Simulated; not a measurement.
# Pd3Pb, PBE: a self-consistent calculation at fixed positions

Program: an electronic-structure code (development build), plane waves with its own PAW datasets. The cell is a known structure type with other elements put in, at an estimated volume. It was generated, and needn't be a real material.

## Input

Lengths are in Å, energies in eV and positions fractional. Keys for the starting density, mixing and convergence are left out.

```yaml
crystal:
  lattice:
    - [4.014308, 0.0, 0.0]
    - [0.0, 4.014308, 0.0]
    - [0.0, 0.0, 4.014308]
  atoms:
    - { symbol: Pd, position: [0.5, 0.5, 0.0] }
    - { symbol: Pd, position: [0.0, 0.5, 0.5] }
    - { symbol: Pd, position: [0.5, 0.0, 0.5] }
    - { symbol: Pb, position: [0.0, 0.0, 0.0] }
kpoints:
  mp_grid: { grid: [5, 5, 5], shift: [0.5, 0.5, 0.5] }
magnetization:
  spin_polarized: false
scf:
  occupations: { method: cold, width: 0.0222 }
  lower_state_search: "off"
hamiltonian:
  pseudopotentials: { kind: paw }
  xc: pbe
basis:
  ecutwfc: 420
```

## Result

- Free energy: -32825.9189 eV per cell, -8206.4797 eV per atom (its zero depends on the PAW datasets)
- Energy extrapolated to zero smearing: -32825.9189 eV per cell
- Valence electrons: 68
- k-points at the start of the run: 10
- Spin: not polarised

Electrons near each atom are the smooth valence density's integral over a sphere (radii in Å: Pd 1.40, Pb 1.40). The spheres may overlap, only waves up to 11 Å⁻¹ are summed, and the values aren't ionic charges.

| Atom | Electrons |
|---|---|
| Pd 1 | 17.40 |
| Pd 2 | 17.40 |
| Pd 3 | 17.40 |
| Pb 4 | 12.22 |

Long-wave Fourier components of the smooth valence density, as its integral over the cell times exp(-iG·r), in electrons:

| h k l | d, Å | Re | Im |
|---|---|---|---|
| 0 0 1 | 4.014 | -4.48 | 0.00 |
| 0 1 0 | 4.014 | -4.48 | 0.00 |
| 1 0 0 | 4.014 | -4.48 | 0.00 |
| 0 1 1 | 2.838 | -4.09 | 0.00 |
| 0 1 -1 | 2.838 | -4.09 | 0.00 |
| 1 0 1 | 2.838 | -4.09 | 0.00 |
| 1 0 -1 | 2.838 | -4.09 | 0.00 |
| 1 1 0 | 2.838 | -4.09 | 0.00 |
| 1 -1 0 | 2.838 | -4.09 | 0.00 |
| 1 1 1 | 2.318 | 32.5 | 0.00 |
| 1 1 -1 | 2.318 | 32.5 | 0.00 |
| 1 -1 1 | 2.318 | 32.5 | 0.00 |
| 1 -1 -1 | 2.318 | 32.5 | 0.00 |
| 0 0 2 | 2.007 | 26.6 | 0.00 |

This state isn't known to be the ground state.
